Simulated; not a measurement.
# Nb2O10P2, PBE: a self-consistent calculation at fixed positions

Program: an electronic-structure code (development build), plane waves with its own PAW datasets. The cell matches entry 1517723 of the Crystallography Open Database, at 1.029 times its volume per atom.

## Input

Lengths are in Å, energies in eV and positions fractional. Keys for the starting density, mixing and convergence are left out.

```yaml
crystal:
  lattice:
    - [6.45734816, 0.0, 0.0]
    - [0.0, 6.45734816, 0.0]
    - [0.0, 0.0, 4.14517388]
  atoms:
    - { symbol: Nb, position: [0.25, 0.25, 0.7818] }
    - { symbol: Nb, position: [0.75, 0.75, 0.2182] }
    - { symbol: O, position: [0.25, 0.25, 0.2058] }
    - { symbol: O, position: [0.75, 0.75, 0.7942] }
    - { symbol: P, position: [0.25, 0.75, 0.5] }
    - { symbol: P, position: [0.75, 0.25, 0.5] }
    - { symbol: O, position: [0.7694, 0.4443, 0.2866] }
    - { symbol: O, position: [0.0557, 0.7694, 0.2866] }
    - { symbol: O, position: [0.7306, 0.0557, 0.2866] }
    - { symbol: O, position: [0.4443, 0.7306, 0.2866] }
    - { symbol: O, position: [0.2306, 0.5557, 0.7134] }
    - { symbol: O, position: [0.9443, 0.2306, 0.7134] }
    - { symbol: O, position: [0.2694, 0.9443, 0.7134] }
    - { symbol: O, position: [0.5557, 0.2694, 0.7134] }
kpoints:
  mp_grid: { grid: [3, 3, 4], shift: [0.0, 0.0, 0.5] }
magnetization:
  spin_polarized: false
scf:
  occupations: { method: fermi_dirac }
hamiltonian:
  pseudopotentials: { kind: paw }
  xc: pbe
basis:
  ecutwfc: 420
```

## Result

- Free energy: -16300.0865 eV per cell, -1164.2919 eV per atom (its zero depends on the PAW datasets)
- Energy extrapolated to zero smearing: -16300.0865 eV per cell
- Valence electrons: 96
- k-points at the start of the run: 6
- Spin: not polarised

Electrons near each atom are the smooth valence density's integral over a sphere (radii in Å: Nb 1.40, O 0.95, P 1.39). The spheres may overlap, only waves up to 11 Å⁻¹ are summed, and the values aren't ionic charges.

| Atom | Electrons |
|---|---|
| Nb 1 | 12.10 |
| Nb 2 | 12.10 |
| O 3 | 5.74 |
| O 4 | 5.74 |
| P 5 | 9.63 |
| P 6 | 9.63 |
| O 7 | 5.94 |
| O 8 | 5.94 |
| O 9 | 5.94 |
| O 10 | 5.94 |
| O 11 | 5.94 |
| O 12 | 5.94 |
| O 13 | 5.94 |
| O 14 | 5.94 |

Long-wave Fourier components of the smooth valence density, as its integral over the cell times exp(-iG·r), in electrons:

| h k l | d, Å | Re | Im |
|---|---|---|---|
| 1 1 0 | 4.566 | -8.78 | 0.00 |
| 1 -1 0 | 4.566 | 8.78 | 0.00 |
| 0 0 1 | 4.145 | -8.18 | 0.00 |
| 0 1 1 | 3.488 | 17.8 | 0.00 |
| 0 1 -1 | 3.488 | -17.8 | 0.00 |
| 1 0 1 | 3.488 | 17.8 | 0.00 |
| 1 0 -1 | 3.488 | -17.8 | 0.00 |
| 0 2 0 | 3.229 | -30.7 | 0.00 |
| 2 0 0 | 3.229 | -30.7 | 0.00 |
| 1 1 1 | 3.069 | -11.2 | 0.00 |
| 1 1 -1 | 3.069 | -11.2 | 0.00 |
| 1 -1 1 | 3.069 | 11.2 | 0.00 |
| 1 -1 -1 | 3.069 | 11.2 | 0.00 |
| 0 2 1 | 2.547 | -1.80 | 0.00 |

This state isn't known to be the ground state.
